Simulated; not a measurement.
# KBr2F7, RPBE: a self-consistent calculation at fixed positions

Program: an electronic-structure code (development build), plane waves with its own PAW datasets. The cell is a known structure type with other elements put in, then strained and with its atoms displaced. It was generated, and needn't be a real material.

## Input

Lengths are in Å, energies in eV and positions fractional. Keys for the starting density, mixing and convergence are left out.

```yaml
crystal:
  lattice:
    - [6.631321, -0.034152, -0.103235]
    - [-0.022062, 4.201502, -0.04044]
    - [-2.950923, -0.040767, 5.772891]
  atoms:
    - { symbol: K, position: [0.499395, 0.514323, 0.004782] }
    - { symbol: Br, position: [0.188074, 0.007985, 0.30975] }
    - { symbol: Br, position: [0.802616, 0.0099, 0.687593] }
    - { symbol: F, position: [0.553311, 0.005488, 0.338438] }
    - { symbol: F, position: [0.464009, 0.990387, 0.672836] }
    - { symbol: F, position: [0.170731, 0.00844, 0.95929] }
    - { symbol: F, position: [0.831566, 0.00051, 0.047215] }
    - { symbol: F, position: [0.217532, 0.484414, 0.301289] }
    - { symbol: F, position: [0.791475, 0.499909, 0.708264] }
    - { symbol: F, position: [0.998966, 0.907154, 0.498892] }
kpoints:
  mp_grid: { grid: [3, 4, 3], shift: [0.5, 0.0, 0.0] }
magnetization:
  spin_polarized: false
scf:
  occupations: { method: fermi_dirac }
  lower_state_search: "off"
hamiltonian:
  pseudopotentials: { kind: paw }
  xc: rpbe
basis:
  ecutwfc: 420
```

## Result

- Free energy: -12783.1344 eV per cell, -1278.3134 eV per atom (its zero depends on the PAW datasets)
- Energy extrapolated to zero smearing: -12783.0377 eV per cell
- Valence electrons: 72
- k-points at the start of the run: 19
- Spin: not polarised

Electrons near each atom are the smooth valence density's integral over a sphere (radii in Å: K 1.40, Br 1.40, F 0.96). The spheres may overlap, only waves up to 11 Å⁻¹ are summed, and the values aren't ionic charges.

| Atom | Electrons |
|---|---|
| K 1 | 7.79 |
| Br 2 | 5.88 |
| Br 3 | 5.88 |
| F 4 | 6.62 |
| F 5 | 6.61 |
| F 6 | 6.61 |
| F 7 | 6.61 |
| F 8 | 6.61 |
| F 9 | 6.61 |
| F 10 | 6.59 |

Long-wave Fourier components of the smooth valence density, as its integral over the cell times exp(-iG·r), in electrons:

| h k l | d, Å | Re | Im |
|---|---|---|---|
| 1 0 0 | 5.857 | -0.32 | 0.66 |
| 0 0 1 | 5.725 | -0.79 | -0.21 |
| 1 0 -1 | 5.618 | 11.0 | -0.08 |
| 0 1 0 | 4.201 | 19.4 | 2.77 |
| 1 -1 0 | 3.443 | 5.19 | -1.43 |
| 0 1 -1 | 3.419 | -3.23 | -2.67 |
| 1 1 0 | 3.384 | 3.83 | 2.82 |
| 1 0 1 | 3.378 | -12.6 | -0.45 |
| 1 1 -1 | 3.367 | 0.10 | -4.13 |
| 1 -1 -1 | 3.362 | 1.15 | 4.70 |
| 0 1 1 | 3.356 | -4.83 | -2.79 |
| 2 0 -1 | 3.312 | 4.85 | 0.10 |
| 1 0 -2 | 3.241 | -5.48 | -0.60 |
| 2 0 0 | 2.929 | 0.43 | -0.46 |

This state isn't known to be the ground state.
